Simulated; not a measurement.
# PtRb2Cl6, RPBE: a self-consistent calculation at fixed positions

Program: an electronic-structure code (development build), plane waves with its own PAW datasets. The cell is strained, with displaced atoms. It was generated, and needn't be a real material.

## Input

Lengths are in Å, energies in eV and positions fractional. Keys for the starting density, mixing and convergence are left out.

```yaml
crystal:
  lattice:
    - [0.020572, 4.703725, 4.822154]
    - [5.145373, -0.110803, 4.953529]
    - [5.128756, 4.818483, -0.094185]
  atoms:
    - { symbol: Pt, position: [0.022448, 0.989572, 0.949744] }
    - { symbol: Rb, position: [0.235864, 0.251523, 0.232235] }
    - { symbol: Rb, position: [0.71791, 0.777684, 0.746632] }
    - { symbol: Cl, position: [0.743745, 0.255327, 0.230404] }
    - { symbol: Cl, position: [0.213898, 0.737906, 0.262606] }
    - { symbol: Cl, position: [0.263216, 0.813691, 0.703764] }
    - { symbol: Cl, position: [0.769508, 0.235212, 0.752104] }
    - { symbol: Cl, position: [0.263554, 0.213193, 0.776578] }
    - { symbol: Cl, position: [0.747823, 0.766907, 0.238723] }
kpoints:
  mp_grid: { grid: [3, 3, 3], shift: [0.5, 0.0, 0.5] }
magnetization:
  spin_polarized: false
scf:
  occupations: { method: fermi_dirac }
  lower_state_search: "off"
hamiltonian:
  pseudopotentials: { kind: paw }
  xc: rpbe
basis:
  ecutwfc: 420
```

## Result

- Free energy: -25593.7733 eV per cell, -2843.7526 eV per atom (its zero depends on the PAW datasets)
- Energy extrapolated to zero smearing: -25593.7719 eV per cell
- Valence electrons: 78
- k-points at the start of the run: 14
- Spin: not polarised

Electrons near each atom are the smooth valence density's integral over a sphere (radii in Å: Pt 1.40, Rb 1.40, Cl 1.28). The spheres may overlap, only waves up to 11 Å⁻¹ are summed, and the values aren't ionic charges.

| Atom | Electrons |
|---|---|
| Pt 1 | 17.12 |
| Rb 2 | 7.47 |
| Rb 3 | 7.47 |
| Cl 4 | 6.14 |
| Cl 5 | 6.19 |
| Cl 6 | 6.36 |
| Cl 7 | 6.36 |
| Cl 8 | 6.25 |
| Cl 9 | 6.18 |

Long-wave Fourier components of the smooth valence density, as its integral over the cell times exp(-iG·r), in electrons:

| h k l | d, Å | Re | Im |
|---|---|---|---|
| 0 1 0 | 5.823 | 20.6 | 0.54 |
| 0 0 1 | 5.799 | 15.3 | 4.33 |
| 1 1 1 | 5.644 | 17.2 | 3.43 |
| 1 0 0 | 5.614 | 15.0 | -2.01 |
| 0 1 1 | 5.127 | 11.7 | 6.56 |
| 1 1 0 | 4.931 | 11.7 | -3.11 |
| 1 0 1 | 4.813 | 12.1 | 0.88 |
| 1 2 1 | 3.567 | 13.6 | 7.12 |
| 1 0 -1 | 3.541 | 12.3 | -1.99 |
| 0 1 -1 | 3.527 | 12.5 | -9.99 |
| 1 1 2 | 3.511 | 11.5 | 5.87 |
| 1 -1 0 | 3.507 | 12.9 | -2.35 |
| 2 1 1 | 3.367 | 12.9 | 2.63 |
| 0 2 1 | 3.081 | 8.00 | 5.62 |

This state isn't known to be the ground state.
